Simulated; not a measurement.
# Ti7O16, PBE +U: a self-consistent calculation at fixed positions

Program: an electronic-structure code (development build), plane waves with its own PAW datasets. The cell is a crystal's, with a point defect. It was generated, and needn't be a real material.

## Input

Lengths are in Å, energies in eV and positions fractional. Keys for the starting density, mixing and convergence are left out.

```yaml
crystal:
  lattice:
    - [4.60941281, 4.60941281, 0.0]
    - [-4.60941281, 4.60941281, 0.0]
    - [0.0, 0.0, 5.94614253]
  atoms:
    - { symbol: Ti, position: [0.0, 0.0, 0.5] }
    - { symbol: Ti, position: [0.5, 0.5, 0.0] }
    - { symbol: Ti, position: [0.5, 0.5, 0.5] }
    - { symbol: Ti, position: [0.50963055, 0.0, 0.262010974] }
    - { symbol: Ti, position: [0.50963055, 0.0, 0.737989026] }
    - { symbol: Ti, position: [0.0, 0.5, 0.25] }
    - { symbol: Ti, position: [0.0, 0.5, 0.75] }
    - { symbol: O, position: [0.299546854, 0.0, 0.0], spin: 1.0 }
    - { symbol: O, position: [0.304, 0.0, 0.5] }
    - { symbol: O, position: [0.804, 0.5, 0.0] }
    - { symbol: O, position: [0.804, 0.5, 0.5] }
    - { symbol: O, position: [0.700453146, 0.0, 0.0] }
    - { symbol: O, position: [0.696, 0.0, 0.5] }
    - { symbol: O, position: [0.196, 0.5, 0.0] }
    - { symbol: O, position: [0.196, 0.5, 0.5] }
    - { symbol: O, position: [0.5, 0.696, 0.25] }
    - { symbol: O, position: [0.5, 0.696, 0.75] }
    - { symbol: O, position: [0.0, 0.193097362, 0.246297655] }
    - { symbol: O, position: [0.0, 0.193097362, 0.753702345] }
    - { symbol: O, position: [0.5, 0.304, 0.25] }
    - { symbol: O, position: [0.5, 0.304, 0.75] }
    - { symbol: O, position: [0.0, 0.806902638, 0.246297655] }
    - { symbol: O, position: [0.0, 0.806902638, 0.753702345] }
kpoints:
  mp_grid: { grid: [3, 3, 3], shift: [0.5, 0.5, 0.5] }
magnetization:
  spin_polarized: true
scf:
  occupations: { method: fermi_dirac, width: 0.0674 }
hamiltonian:
  pseudopotentials: { kind: paw }
  xc: pbe
  hubbard:
    projectors: all-electron-ortho-atomic
    sites: [{ species: O, l: p, u_eff: 8.7 }]
basis:
  ecutwfc: 420
total_charge: -3
```

## Result

- Free energy: -26513.8773 eV per cell, -1152.7773 eV per atom (its zero depends on the PAW datasets)
- Energy extrapolated to zero smearing: -26513.8219 eV per cell
- Valence electrons: 183
- k-points at the start of the run: 8
- Spin: collinear
- Total spin moment of the cell: about 1.0 μB

Electrons near each atom are the smooth valence density's integral over a sphere (radii in Å: Ti 1.40, O 0.95). The spheres may overlap, only waves up to 11 Å⁻¹ are summed, and the values aren't ionic charges. The spin moments are the program's own, from other spheres that don't overlap.

| Atom | Electrons | Spin moment, μB |
|---|---|---|
| Ti 1 | 11.87 | -0.58 |
| Ti 2 | 11.82 | -0.24 |
| Ti 3 | 11.85 | -0.27 |
| Ti 4 | 11.87 | -0.25 |
| Ti 5 | 11.87 | -0.25 |
| Ti 6 | 11.83 | -0.39 |
| Ti 7 | 11.83 | -0.39 |
| O 8 | 5.54 | 0.79 |
| O 9 | 5.93 | 0.03 |
| O 10 | 5.91 | 0.02 |
| O 11 | 5.93 | 0.01 |
| O 12 | 5.75 | 0.06 |
| O 13 | 5.98 | 0.03 |
| O 14 | 5.92 | 0.02 |
| O 15 | 5.93 | 0.01 |
| O 16 | 5.92 | 0.02 |
| O 17 | 5.92 | 0.02 |
| O 18 | 5.61 | 0.68 |
| O 19 | 5.61 | 0.68 |
| O 20 | 5.92 | 0.02 |
| O 21 | 5.92 | 0.02 |
| O 22 | 5.61 | 0.68 |
| O 23 | 5.61 | 0.68 |

Long-wave Fourier components of the smooth valence density, as its integral over the cell times exp(-iG·r), in electrons:

| h k l | d, Å | Re | Im |
|---|---|---|---|
| 0 1 0 | 6.519 | -9.94 | 0.00 |
| 1 0 0 | 6.519 | -10.0 | 1.38 |
| 0 0 1 | 5.946 | -10.9 | 0.00 |
| 1 1 0 | 4.609 | -8.44 | 1.24 |
| 1 -1 0 | 4.609 | -8.44 | 1.24 |
| 0 1 1 | 4.393 | -10.1 | 0.00 |
| 0 1 -1 | 4.393 | -10.1 | 0.00 |
| 1 0 1 | 4.393 | -6.67 | 0.18 |
| 1 0 -1 | 4.393 | -6.67 | 0.18 |
| 1 1 1 | 3.643 | -6.35 | 0.12 |
| 1 1 -1 | 3.643 | -6.35 | 0.12 |
| 1 -1 1 | 3.643 | -6.35 | 0.12 |
| 1 -1 -1 | 3.643 | -6.35 | 0.12 |
| 0 2 0 | 3.259 | 62.0 | 0.00 |

This state isn't known to be the ground state.
